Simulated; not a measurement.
# CMg3, a composed functional: a self-consistent calculation at fixed positions

Program: an electronic-structure code (development build), plane waves with its own PAW datasets. The cell is a known structure type with other elements put in, then strained and with its atoms displaced. It was generated, and needn't be a real material.

## Input

Lengths are in Å, energies in eV and positions fractional. Keys for the starting density, mixing and convergence are left out.

```yaml
crystal:
  lattice:
    - [-0.028087, 4.261445, 0.106096]
    - [4.212213, -0.028087, 0.052929]
    - [2.040783, 2.013888, -3.985626]
  atoms:
    - { symbol: C, position: [0.981904, 0.026893, 0.01477] }
    - { symbol: Mg, position: [0.490734, 0.512953, 0.020852] }
    - { symbol: Mg, position: [0.251143, 0.762593, 0.516677] }
    - { symbol: Mg, position: [0.739501, 0.246627, 0.496558] }
kpoints:
  mp_grid: { grid: [5, 5, 5], shift: [0.5, 0.0, 0.0] }
magnetization:
  spin_polarized: false
scf:
  occupations: { method: fermi_dirac }
  lower_state_search: "off"
hamiltonian:
  pseudopotentials: { kind: paw }
  xc: { exchange: rpbe, correlation: pbe }
basis:
  ecutwfc: 420
```

## Result

- Free energy: -6028.1038 eV per cell, -1507.0259 eV per atom (its zero depends on the PAW datasets)
- Energy extrapolated to zero smearing: -6028.0802 eV per cell
- Valence electrons: 34
- k-points at the start of the run: 63
- Spin: not polarised

Electrons near each atom are the smooth valence density's integral over a sphere (radii in Å: C 1.06, Mg 1.40). The spheres may overlap, only waves up to 11 Å⁻¹ are summed, and the values aren't ionic charges.

| Atom | Electrons |
|---|---|
| C 1 | 3.16 |
| Mg 2 | 8.92 |
| Mg 3 | 8.89 |
| Mg 4 | 8.90 |

Long-wave Fourier components of the smooth valence density, as its integral over the cell times exp(-iG·r), in electrons:

| h k l | d, Å | Re | Im |
|---|---|---|---|
| 0 0 1 | 4.060 | -5.01 | -0.67 |
| 1 0 0 | 3.851 | -5.49 | -0.14 |
| 0 1 0 | 3.778 | -4.11 | 0.12 |
| 0 1 1 | 3.700 | -6.53 | 1.02 |
| 1 0 1 | 3.695 | -3.27 | 0.61 |
| 1 -1 0 | 3.015 | -4.84 | 0.81 |
| 1 1 1 | 2.973 | -4.63 | -0.86 |
| 1 1 0 | 2.462 | 20.9 | -0.23 |
| 1 -1 -1 | 2.441 | 20.4 | 3.57 |
| 1 -1 1 | 2.401 | 20.5 | 0.55 |
| 1 1 2 | 2.340 | 19.6 | -3.12 |
| 1 0 -1 | 2.338 | -4.98 | -0.90 |
| 0 1 -1 | 2.304 | -4.57 | -0.41 |
| 0 1 2 | 2.251 | -2.33 | 1.35 |

This state isn't known to be the ground state.
